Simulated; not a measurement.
# BaCrO3, a composed functional: a self-consistent calculation at fixed positions

Program: an electronic-structure code (development build), plane waves with its own PAW datasets. The cell is a known structure type with other elements put in, at an estimated volume. It was generated, and needn't be a real material.

## Input

Lengths are in Å, energies in eV and positions fractional. Keys for the starting density, mixing and convergence are left out.

```yaml
crystal:
  lattice:
    - [-3.894614, 0.0, 0.0]
    - [0.0, -2.773328, 2.781881]
    - [0.0, 2.773328, 2.781881]
  atoms:
    - { symbol: Ba, position: [0.0, 0.0, 0.0], spin: 0.0 }
    - { symbol: Cr, position: [0.5, 0.5079, 0.5079], spin: 3.0 }
    - { symbol: O, position: [0.0, 0.4921, 0.4921], spin: 0.0 }
    - { symbol: O, position: [0.5, 0.99371, 0.50251], spin: 0.0 }
    - { symbol: O, position: [0.5, 0.50251, 0.99371], spin: 0.0 }
kpoints:
  mp_grid: { grid: [3, 3, 3], shift: [0, 0, 0] }
magnetization:
  spin_polarized: true
scf:
  occupations: { method: fermi_dirac }
hamiltonian:
  pseudopotentials: { kind: paw }
  xc:
    exchange: pbe
    correlation: pbe
    exx: { coeff: 0.188, omega: 0.332 }
basis:
  ecutwfc: 420
```

## Result

The hybrid ran on the mesh above. Its free energy and density were then corrected to a 5×5×5 mesh, by adding the change that a PBE run showed between the two meshes.

- Free energy: -11035.6449 eV per cell, -2207.1290 eV per atom (its zero depends on the PAW datasets)
- Valence electrons: 42
- Spin: collinear
- Total spin moment of the cell: about 2.0 μB

Electrons near each atom are the smooth valence density's integral over a sphere (radii in Å: Ba 1.40, Cr 1.40, O 0.95). The spheres may overlap, only waves up to 11 Å⁻¹ are summed, and the values aren't ionic charges. The spin moments are the program's own, from other spheres that don't overlap.

| Atom | Electrons | Spin moment, μB |
|---|---|---|
| Ba 1 | 7.47 | 0.00 |
| Cr 2 | 14.20 | 1.72 |
| O 3 | 5.72 | -0.02 |
| O 4 | 5.72 | -0.01 |
| O 5 | 5.72 | -0.01 |

Long-wave Fourier components of the smooth valence density, as the integral over the cell of the density times exp(-iG·r), in electrons:

| h k l | d, Å | Re | Im |
|---|---|---|---|
| 0 0 1 | 3.928 | -10.5 | 0.56 |
| 0 1 0 | 3.928 | -10.5 | 0.56 |
| 1 0 0 | 3.895 | -10.5 | 0.00 |
| 0 1 1 | 2.782 | 7.25 | -0.67 |
| 0 1 -1 | 2.773 | 7.37 | 0.00 |
| 1 0 1 | 2.766 | 7.33 | -0.89 |
| 1 0 -1 | 2.766 | 7.26 | 0.89 |
| 1 1 0 | 2.766 | 7.26 | -0.89 |
| 1 -1 0 | 2.766 | 7.33 | 0.89 |
| 1 1 1 | 2.264 | 4.94 | 1.28 |
| 1 -1 -1 | 2.264 | 4.94 | -1.28 |
| 1 1 -1 | 2.259 | 4.89 | 0.00 |
| 1 -1 1 | 2.259 | 4.89 | 0.00 |
| 0 0 2 | 1.964 | 16.0 | -0.19 |

This state isn't known to be the ground state. The atoms' spin moments are those before the correction to the finer mesh. A hybrid can settle in a wrong state on a partly filled d or f shell, so these values are doubtful.
